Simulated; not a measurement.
# Rb4F12V4, r2SCAN: a self-consistent calculation at fixed positions

Program: an electronic-structure code (development build), plane waves with its own PAW datasets. The cell is disordered. It was generated, and needn't be a real material.

## Input

Lengths are in Å, energies in eV and positions fractional. Keys for the starting density, mixing and convergence are left out.

```yaml
crystal:
  lattice:
    - [6.260017, -0.518552, 0.462936]
    - [-1.064729, 6.502942, -1.012738]
    - [-0.205175, -0.181181, 8.286413]
  atoms:
    - { symbol: Rb, position: [0.972179, 0.024083, 0.573643], spin: 0.0 }
    - { symbol: Rb, position: [0.536489, 0.594634, 0.754015], spin: 0.0 }
    - { symbol: Rb, position: [0.021401, 0.360145, 0.977776], spin: 0.0 }
    - { symbol: Rb, position: [0.656839, 0.353184, 0.340685], spin: 0.0 }
    - { symbol: F, position: [0.103028, 0.709216, 0.264516], spin: 0.0 }
    - { symbol: F, position: [0.515274, 0.034551, 0.626461], spin: 0.0 }
    - { symbol: F, position: [0.381888, 0.092482, 0.116197], spin: 0.0 }
    - { symbol: F, position: [0.296895, 0.838652, 0.591017], spin: 0.0 }
    - { symbol: F, position: [0.970029, 0.14612, 0.285322], spin: 0.0 }
    - { symbol: F, position: [0.569601, 0.043239, 0.819724], spin: 0.0 }
    - { symbol: F, position: [0.323413, 0.671892, 0.143936], spin: 0.0 }
    - { symbol: F, position: [0.34344, 0.450184, 0.192483], spin: 0.0 }
    - { symbol: F, position: [0.212118, 0.865491, 0.132815], spin: 0.0 }
    - { symbol: F, position: [0.565432, 0.208072, 0.991543], spin: 0.0 }
    - { symbol: F, position: [0.314693, 0.042519, 0.785161], spin: 0.0 }
    - { symbol: F, position: [0.10174, 0.061059, 0.125058], spin: 0.0 }
    - { symbol: V, position: [0.517845, 0.798911, 0.374418], spin: 2.0 }
    - { symbol: V, position: [0.679085, 0.94176, 0.077242], spin: 2.0 }
    - { symbol: V, position: [0.051035, 0.533457, 0.605131], spin: 2.0 }
    - { symbol: V, position: [0.036367, 0.82483, 0.895959], spin: 2.0 }
kpoints:
  mp_grid: { grid: [3, 3, 3], shift: [0.0, 0.0, 0.5] }
magnetization:
  spin_polarized: true
scf:
  occupations: { method: fermi_dirac }
hamiltonian:
  pseudopotentials: { kind: paw }
  xc: r2scan
basis:
  ecutwfc: 500
```

## Result

- Free energy: -34460.0806 eV per cell, -1723.0040 eV per atom (its zero depends on the PAW datasets)
- Energy extrapolated to zero smearing: -34459.9877 eV per cell
- Valence electrons: 172
- k-points at the start of the run: 14
- Spin: collinear
- Total spin moment of the cell: about 8.2 μB

Electrons near each atom are the smooth valence density's integral over a sphere (radii in Å: Rb 1.40, F 0.96, V 1.40). The spheres may overlap, only waves up to 11 Å⁻¹ are summed, and the values aren't ionic charges. The spin moments are the program's own, from other spheres that don't overlap.

| Atom | Electrons | Spin moment, μB |
|---|---|---|
| Rb 1 | 7.52 | 0.02 |
| Rb 2 | 7.50 | 0.04 |
| Rb 3 | 7.52 | 0.02 |
| Rb 4 | 7.52 | 0.04 |
| F 5 | 6.74 | -0.16 |
| F 6 | 6.79 | -0.28 |
| F 7 | 6.75 | 0.40 |
| F 8 | 6.78 | -0.06 |
| F 9 | 6.73 | 0.21 |
| F 10 | 6.73 | -0.49 |
| F 11 | 6.78 | -0.29 |
| F 12 | 6.70 | -0.22 |
| F 13 | 6.82 | 0.01 |
| F 14 | 6.74 | 0.01 |
| F 15 | 6.79 | 0.01 |
| F 16 | 6.79 | 0.35 |
| V 17 | 11.70 | 2.58 |
| V 18 | 11.71 | 2.52 |
| V 19 | 11.82 | 2.65 |
| V 20 | 11.78 | -2.07 |

Long-wave Fourier components of the smooth valence density, as its integral over the cell times exp(-iG·r), in electrons:

| h k l | d, Å | Re | Im |
|---|---|---|---|
| 0 0 1 | 8.171 | 18.5 | -11.4 |
| 0 1 0 | 6.370 | 33.8 | 17.3 |
| 1 0 0 | 6.098 | -6.83 | -22.1 |
| 0 1 -1 | 5.471 | 16.0 | -11.0 |
| 1 -1 0 | 5.070 | -28.0 | 0.80 |
| 1 0 1 | 4.908 | -5.29 | -2.64 |
| 1 0 -1 | 4.867 | 4.00 | -6.19 |
| 0 1 1 | 4.670 | 15.0 | -4.97 |
| 1 -1 1 | 4.598 | 23.0 | -18.0 |
| 0 0 2 | 4.086 | -7.61 | -23.9 |
| 1 -1 -1 | 4.067 | -9.12 | -1.05 |
| 1 1 0 | 3.947 | 4.96 | 3.77 |
| 0 1 -2 | 3.724 | 5.45 | 3.24 |
| 1 1 -1 | 3.694 | 3.36 | 34.5 |

This state isn't known to be the ground state.
